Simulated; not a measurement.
# Si, PBE: a self-consistent calculation at fixed positions

Program: an electronic-structure code (development build), plane waves with its own PAW datasets. The system is an isolated atom, molecule or cluster in a periodic box.

## Input

Lengths are in Å, energies in eV and positions fractional. Keys for the starting density, mixing and convergence are left out.

```yaml
crystal:
  lattice:
    - [5.981776, 0.0, 0.0]
    - [0.0, 5.80306, 0.0]
    - [0.0, 0.0, 7.105197]
  atoms:
    - { symbol: Si, position: [0.831112, 0.43937, 0.589519] }
kpoints:
  mp_grid: { grid: [1, 1, 1], shift: [0.0, 0.0, 0.0] }
magnetization:
  spin_polarized: false
scf:
  occupations: { method: fermi_dirac }
  lower_state_search: "off"
hamiltonian:
  pseudopotentials: { kind: paw }
  xc: pbe
basis:
  ecutwfc: 420
```

## Result

- Free energy: -630.6255 eV per cell, -630.6255 eV per atom (its zero depends on the PAW datasets)
- Energy extrapolated to zero smearing: -630.4389 eV per cell
- Valence electrons: 4
- k-points at the start of the run: 1
- Spin: not polarised

Electrons near each atom are the smooth valence density's integral over a sphere (radii in Å: Si 1.40). The spheres may overlap, only waves up to 11 Å⁻¹ are summed, and the values aren't ionic charges.

| Atom | Electrons |
|---|---|
| Si 1 | 2.56 |

Long-wave Fourier components of the smooth valence density, as its integral over the cell times exp(-iG·r), in electrons:

| h k l | d, Å | Re | Im |
|---|---|---|---|
| 0 0 1 | 7.105 | -2.56 | 1.61 |
| 1 0 0 | 5.982 | 1.37 | 2.45 |
| 0 1 0 | 5.803 | -2.57 | -1.03 |
| 1 0 1 | 4.576 | -1.89 | -1.03 |
| 1 0 -1 | 4.576 | 0.11 | -2.14 |
| 0 1 1 | 4.495 | 2.09 | -0.38 |
| 0 1 -1 | 4.495 | 1.25 | 1.72 |
| 1 1 0 | 4.165 | -0.25 | -1.96 |
| 1 -1 0 | 4.165 | -1.54 | -1.24 |
| 1 1 1 | 3.593 | 0.97 | 1.17 |
| 1 1 -1 | 3.593 | -0.64 | 1.38 |
| 1 -1 1 | 3.593 | 1.51 | 0.18 |
| 1 -1 -1 | 3.593 | 0.49 | 1.44 |
| 0 0 2 | 3.553 | 0.57 | -1.20 |

This state isn't known to be the ground state.
